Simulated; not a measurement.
# Bi2YF6, PBE: a self-consistent calculation at fixed positions

Program: an electronic-structure code (development build), plane waves with its own PAW datasets. The cell is a known structure type with other elements put in, at an estimated volume. It was generated, and needn't be a real material.

## Input

Lengths are in Å, energies in eV and positions fractional. Keys for the starting density, mixing and convergence are left out.

```yaml
crystal:
  lattice:
    - [3.205184, 5.55154, 0.0]
    - [-3.205184, 5.55154, 0.0]
    - [0.0, 0.0, 3.667511]
  atoms:
    - { symbol: Bi, position: [0.3333, 0.3334, 0.5] }
    - { symbol: Bi, position: [0.6667, 0.6666, 0.5] }
    - { symbol: "Y", position: [0.0, 0.0, 0.0] }
    - { symbol: F, position: [0.233, 0.767, 0.5] }
    - { symbol: F, position: [0.767, 0.0, 0.5] }
    - { symbol: F, position: [0.0, 0.233, 0.5] }
    - { symbol: F, position: [0.662, 0.338, 0.0] }
    - { symbol: F, position: [0.338, 0.0, 0.0] }
    - { symbol: F, position: [0.0, 0.662, 0.0] }
kpoints:
  mp_grid: { grid: [3, 3, 5], shift: [0.0, 0.0, 0.0] }
magnetization:
  spin_polarized: false
scf:
  occupations: { method: fermi_dirac }
  lower_state_search: "off"
hamiltonian:
  pseudopotentials: { kind: paw }
  xc: pbe
basis:
  ecutwfc: 420
```

## Result

- Free energy: -33497.6866 eV per cell, -3721.9652 eV per atom (its zero depends on the PAW datasets)
- Energy extrapolated to zero smearing: -33497.6275 eV per cell
- Valence electrons: 83
- k-points at the start of the run: 12
- Spin: not polarised

Electrons near each atom are the smooth valence density's integral over a sphere (radii in Å: Bi 1.40, Y 1.40, F 0.96). The spheres may overlap, only waves up to 11 Å⁻¹ are summed, and the values aren't ionic charges.

| Atom | Electrons |
|---|---|
| Bi 1 | 12.52 |
| Bi 2 | 12.52 |
| Y 3 | 9.01 |
| F 4 | 6.73 |
| F 5 | 6.73 |
| F 6 | 6.73 |
| F 7 | 6.71 |
| F 8 | 6.71 |
| F 9 | 6.71 |

Long-wave Fourier components of the smooth valence density, as its integral over the cell times exp(-iG·r), in electrons:

| h k l | d, Å | Re | Im |
|---|---|---|---|
| 0 1 0 | 5.551 | 4.00 | 0.00 |
| 1 1 0 | 5.551 | 4.01 | 0.00 |
| 1 0 0 | 5.551 | 4.01 | 0.00 |
| 0 0 1 | 3.667 | -12.1 | 0.00 |
| 1 2 0 | 3.205 | 9.66 | -4.74 |
| 1 -1 0 | 3.205 | 9.66 | -4.74 |
| 2 1 0 | 3.205 | 9.66 | 4.74 |
| 0 1 1 | 3.060 | 6.29 | 0.00 |
| 0 1 -1 | 3.060 | 6.29 | 0.00 |
| 1 0 1 | 3.060 | 6.28 | 0.00 |
| 1 0 -1 | 3.060 | 6.28 | 0.00 |
| 1 1 1 | 3.060 | 6.28 | 0.00 |
| 1 1 -1 | 3.060 | 6.28 | 0.00 |
| 0 2 0 | 2.776 | -6.92 | 0.00 |

This state isn't known to be the ground state.
